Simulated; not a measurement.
# F11HfZrVNa, PBE: a self-consistent calculation at fixed positions

Program: an electronic-structure code (development build), plane waves with its own PAW datasets. The cell is a crystal's, with a point defect. It was generated, and needn't be a real material.

## Input

Lengths are in Å, energies in eV and positions fractional. Keys for the starting density, mixing and convergence are left out.

```yaml
crystal:
  lattice:
    - [4.568661, 3.361861, -0.027906]
    - [4.585011, -3.383886, -0.005172]
    - [3.446801, 0.015134, -6.983463]
  atoms:
    - { symbol: F, position: [0.272005, 0.265209, 0.891152] }
    - { symbol: F, position: [0.762962, 0.698762, 0.1279] }
    - { symbol: Hf, position: [0.486697, 0.511982, 0.767664] }
    - { symbol: Zr, position: [0.515356, 0.477366, 0.234696] }
    - { symbol: V, position: [0.975291, 0.996225, 0.518596] }
    - { symbol: F, position: [0.491595, 0.484444, 0.536227] }
    - { symbol: F, position: [0.217472, 0.773736, 0.680091] }
    - { symbol: F, position: [0.203679, 0.806995, 0.30862] }
    - { symbol: F, position: [0.751699, 0.202103, 0.323881] }
    - { symbol: F, position: [0.816935, 0.210505, 0.702044] }
    - { symbol: F, position: [0.319328, 0.660498, 0.005333] }
    - { symbol: F, position: [0.670951, 0.317787, 0.016623] }
    - { symbol: Na, position: [0.030921, 0.995619, 0.999403] }
    - { symbol: F, position: [0.250196, 0.242003, 0.362926] }
    - { symbol: F, position: [0.73226, 0.753952, 0.665208] }
kpoints:
  mp_grid: { grid: [4, 4, 3], shift: [0.0, 0.5, 0.0] }
magnetization:
  spin_polarized: false
scf:
  occupations: { method: fermi_dirac }
  lower_state_search: "off"
hamiltonian:
  pseudopotentials: { kind: paw }
  xc: pbe
basis:
  ecutwfc: 420
```

## Result

- Free energy: -33213.2936 eV per cell, -2214.2196 eV per atom (its zero depends on the PAW datasets)
- Energy extrapolated to zero smearing: -33213.1000 eV per cell
- Valence electrons: 137
- k-points at the start of the run: 24
- Spin: not polarised

Electrons near each atom are the smooth valence density's integral over a sphere (radii in Å: F 0.96, Hf 1.40, Zr 1.40, V 1.40, Na 1.40). The spheres may overlap, only waves up to 11 Å⁻¹ are summed, and the values aren't ionic charges.

| Atom | Electrons |
|---|---|
| F 1 | 6.79 |
| F 2 | 6.75 |
| Hf 3 | 24.86 |
| Zr 4 | 10.65 |
| V 5 | 12.28 |
| F 6 | 6.85 |
| F 7 | 6.81 |
| F 8 | 6.71 |
| F 9 | 6.82 |
| F 10 | 6.74 |
| F 11 | 6.78 |
| F 12 | 6.78 |
| Na 13 | 8.45 |
| F 14 | 6.73 |
| F 15 | 6.77 |

Long-wave Fourier components of the smooth valence density, as its integral over the cell times exp(-iG·r), in electrons:

| h k l | d, Å | Re | Im |
|---|---|---|---|
| 0 0 1 | 6.971 | -1.03 | 15.7 |
| 0 1 0 | 5.227 | -20.1 | -0.48 |
| 1 0 0 | 5.189 | -19.8 | -1.59 |
| 1 0 1 | 4.890 | -6.29 | -14.7 |
| 0 1 1 | 4.888 | -15.2 | -13.0 |
| 1 1 1 | 4.520 | -4.28 | 12.2 |
| 1 1 0 | 4.097 | 63.1 | 2.95 |
| 0 1 -1 | 3.714 | -5.04 | 12.7 |
| 1 0 -1 | 3.686 | -7.36 | 9.58 |
| 1 1 2 | 3.548 | -9.51 | -0.90 |
| 0 0 2 | 3.485 | -11.4 | -2.08 |
| 1 0 2 | 3.378 | 47.0 | -6.31 |
| 1 -1 0 | 3.373 | 41.9 | -1.20 |
| 0 1 2 | 3.366 | 47.4 | -2.72 |

This state isn't known to be the ground state.
